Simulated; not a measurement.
# Pr2Te2, PBE +U: a self-consistent calculation at fixed positions

Program: an electronic-structure code (development build), plane waves with its own PAW datasets. The cell is strained, with displaced atoms. It was generated, and needn't be a real material.

## Input

Lengths are in Å, energies in eV and positions fractional. Keys for the starting density, mixing and convergence are left out.

```yaml
crystal:
  lattice:
    - [-3.230117, 6.567527, 3.229243]
    - [3.147148, 0.012724, 3.120825]
    - [3.170425, 3.259194, -0.010553]
  atoms:
    - { symbol: Pr, position: [0.994914, 0.970519, 0.99319] }
    - { symbol: Pr, position: [0.500704, 0.519252, 0.006791] }
    - { symbol: Te, position: [0.248486, 0.735036, 0.502224] }
    - { symbol: Te, position: [0.728376, 0.257411, 0.486661] }
kpoints:
  mp_grid: { grid: [3, 5, 5], shift: [0.0, 0.0, 0.5] }
magnetization:
  spin_polarized: true
scf:
  occupations: { method: fermi_dirac, width: 0.1231 }
hamiltonian:
  pseudopotentials: { kind: paw }
  xc: pbe
  hubbard:
    projectors: all-electron-ortho-atomic
    sites: [{ species: Pr, l: f, u_eff: 3.46 }]
basis:
  ecutwfc: 420
```

## Result

- Free energy: -27833.7862 eV per cell, -6958.4465 eV per atom (its zero depends on the PAW datasets)
- Energy extrapolated to zero smearing: -27833.6811 eV per cell
- Valence electrons: 58
- k-points at the start of the run: 38
- Spin: collinear
- Total spin moment of the cell: about 4.9 μB

Electrons near each atom are the smooth valence density's integral over a sphere (radii in Å: Pr 1.40, Te 1.40). The spheres may overlap, only waves up to 11 Å⁻¹ are summed, and the values aren't ionic charges. The spin moments are the program's own, from other spheres that don't overlap.

| Atom | Electrons | Spin moment, μB |
|---|---|---|
| Pr 1 | 10.44 | 2.35 |
| Pr 2 | 10.46 | 2.26 |
| Te 3 | 14.27 | -0.03 |
| Te 4 | 14.29 | -0.03 |

Long-wave Fourier components of the smooth valence density, as its integral over the cell times exp(-iG·r), in electrons:

| h k l | d, Å | Re | Im |
|---|---|---|---|
| 1 0 0 | 7.487 | -1.84 | 0.27 |
| 1 0 1 | 3.905 | 2.55 | 1.22 |
| 0 1 1 | 3.818 | 0.39 | 2.96 |
| 0 1 0 | 3.784 | -1.66 | 2.24 |
| 2 0 0 | 3.743 | -7.32 | -2.82 |
| 0 0 1 | 3.696 | -7.67 | -0.78 |
| 1 1 1 | 3.678 | -7.84 | -2.25 |
| 1 -1 0 | 3.659 | -7.61 | -1.34 |
| 2 0 1 | 3.268 | 32.2 | 3.91 |
| 1 -1 -1 | 3.179 | 31.6 | 0.06 |
| 1 1 0 | 3.152 | 31.3 | 2.43 |
| 2 1 1 | 2.950 | 1.77 | 2.96 |
| 2 -1 0 | 2.945 | 3.62 | -0.87 |
| 1 0 -1 | 2.930 | 0.28 | -0.27 |

This state isn't known to be the ground state. An open f shell has many self-consistent states, and a run often ends in a higher one.
